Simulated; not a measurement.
# B2Tb2Au2, r2SCAN: a self-consistent calculation at fixed positions

Program: an electronic-structure code (development build), plane waves with its own PAW datasets. The cell is a known structure type with other elements put in, then strained and with its atoms displaced. It was generated, and needn't be a real material.

## Input

Lengths are in Å, energies in eV and positions fractional. Keys for the starting density, mixing and convergence are left out.

```yaml
crystal:
  lattice:
    - [4.152999, -0.002434, 0.043401]
    - [-2.078608, 3.603802, 0.023658]
    - [0.076376, 0.092169, 7.263128]
  atoms:
    - { symbol: B, position: [0.320468, 0.640516, 0.781804] }
    - { symbol: B, position: [0.637698, 0.303025, 0.276881] }
    - { symbol: Tb, position: [0.055001, 0.037659, 0.017832] }
    - { symbol: Tb, position: [0.996071, 0.002257, 0.491678] }
    - { symbol: Au, position: [0.29638, 0.620168, 0.237259] }
    - { symbol: Au, position: [0.632882, 0.33273, 0.727477] }
kpoints:
  mp_grid: { grid: [5, 5, 3], shift: [0.0, 0.5, 0.5] }
magnetization:
  spin_polarized: false
scf:
  occupations: { method: gaussian, width: 0.036 }
  lower_state_search: standard
hamiltonian:
  pseudopotentials: { kind: paw }
  xc: r2scan
basis:
  ecutwfc: 500
```

## Result

- Free energy: -46543.6589 eV per cell, -7757.2765 eV per atom (its zero depends on the PAW datasets)
- Energy extrapolated to zero smearing: -46543.6570 eV per cell
- Valence electrons: 82
- k-points at the start of the run: 38
- Spin: not polarised

Electrons near each atom are the smooth valence density's integral over a sphere (radii in Å: B 1.15, Tb 1.40, Au 1.40). The spheres may overlap, only waves up to 11 Å⁻¹ are summed, and the values aren't ionic charges.

| Atom | Electrons |
|---|---|
| B 1 | 2.43 |
| B 2 | 2.51 |
| Tb 3 | 16.86 |
| Tb 4 | 16.83 |
| Au 5 | 18.14 |
| Au 6 | 18.04 |

Long-wave Fourier components of the smooth valence density, as its integral over the cell times exp(-iG·r), in electrons:

| h k l | d, Å | Re | Im |
|---|---|---|---|
| 0 0 1 | 7.260 | -1.07 | -2.95 |
| 0 0 2 | 3.630 | -3.69 | -6.20 |
| 0 1 0 | 3.602 | 7.68 | -6.12 |
| 1 -1 0 | 3.600 | 14.3 | -1.64 |
| 1 0 0 | 3.595 | 10.6 | -7.31 |
| 1 0 1 | 3.262 | -19.0 | -13.6 |
| 0 1 1 | 3.260 | 16.0 | 0.56 |
| 1 -1 1 | 3.232 | 20.1 | 1.19 |
| 1 -1 -1 | 3.218 | -20.1 | 1.43 |
| 0 1 -1 | 3.195 | -16.6 | -0.44 |
| 1 0 -1 | 3.183 | 19.0 | -0.86 |
| 1 0 2 | 2.595 | 29.8 | 0.28 |
| 0 1 2 | 2.590 | 30.9 | 0.38 |
| 1 -1 2 | 2.563 | 26.4 | -0.36 |

This state isn't known to be the ground state.
